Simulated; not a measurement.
# Bi2Ag4, a composed functional: a self-consistent calculation at fixed positions

Program: an electronic-structure code (development build), plane waves with its own PAW datasets. The cell is a known structure type with other elements put in, then strained and with its atoms displaced. It was generated, and needn't be a real material.

## Input

Lengths are in Å, energies in eV and positions fractional. Keys for the starting density, mixing and convergence are left out.

```yaml
crystal:
  lattice:
    - [-0.001246, 5.592787, 0.002647]
    - [6.893916, -2.79793, -0.007361]
    - [2.990244, -0.003683, -6.373516]
  atoms:
    - { symbol: Bi, position: [0.861793, 0.651676, 0.627736] }
    - { symbol: Bi, position: [0.152423, 0.376994, 0.374511] }
    - { symbol: Ag, position: [0.139374, 0.334327, 0.831084] }
    - { symbol: Ag, position: [0.868491, 0.714985, 0.154741] }
    - { symbol: Ag, position: [0.517044, 0.035162, 0.712497] }
    - { symbol: Ag, position: [0.530721, 0.931989, 0.285161] }
kpoints:
  mp_grid: { grid: [4, 3, 3], shift: [0.0, 0.5, 0.5] }
magnetization:
  spin_polarized: false
scf:
  occupations: { method: fermi_dirac, width: 0.0274 }
  lower_state_search: "off"
hamiltonian:
  pseudopotentials: { kind: paw }
  xc: { exchange: { b88: 0.16, rpw86: 0.84 }, correlation: pbe }
basis:
  ecutwfc: 420
```

## Result

- Free energy: -55475.3669 eV per cell, -9245.8945 eV per atom (its zero depends on the PAW datasets)
- Energy extrapolated to zero smearing: -55475.3614 eV per cell
- Valence electrons: 106
- k-points at the start of the run: 19
- Spin: not polarised

Electrons near each atom are the smooth valence density's integral over a sphere (radii in Å: Bi 1.40, Ag 1.40). The spheres may overlap, only waves up to 11 Å⁻¹ are summed, and the values aren't ionic charges.

| Atom | Electrons |
|---|---|
| Bi 1 | 12.60 |
| Bi 2 | 12.60 |
| Ag 3 | 17.80 |
| Ag 4 | 17.79 |
| Ag 5 | 17.74 |
| Ag 6 | 17.75 |

Long-wave Fourier components of the smooth valence density, as its integral over the cell times exp(-iG·r), in electrons:

| h k l | d, Å | Re | Im |
|---|---|---|---|
| 0 0 1 | 6.371 | -7.49 | 0.87 |
| 0 1 0 | 6.238 | 3.56 | 6.76 |
| 0 1 1 | 5.880 | 21.2 | -1.64 |
| 1 -1 0 | 5.104 | -9.94 | 9.79 |
| 1 0 0 | 5.104 | 3.49 | 3.72 |
| 1 -1 -1 | 4.374 | 8.60 | 2.81 |
| 1 0 1 | 4.369 | 17.6 | 0.53 |
| 0 1 -1 | 3.733 | -24.0 | 2.60 |
| 1 0 -1 | 3.684 | -0.63 | -0.32 |
| 1 -1 1 | 3.681 | 11.5 | -6.08 |
| 0 1 2 | 3.505 | 14.2 | -6.54 |
| 1 -2 -1 | 3.487 | -6.18 | 4.03 |
| 1 1 1 | 3.485 | 6.02 | -1.05 |
| 0 2 1 | 3.438 | -0.39 | 6.67 |

This state isn't known to be the ground state.
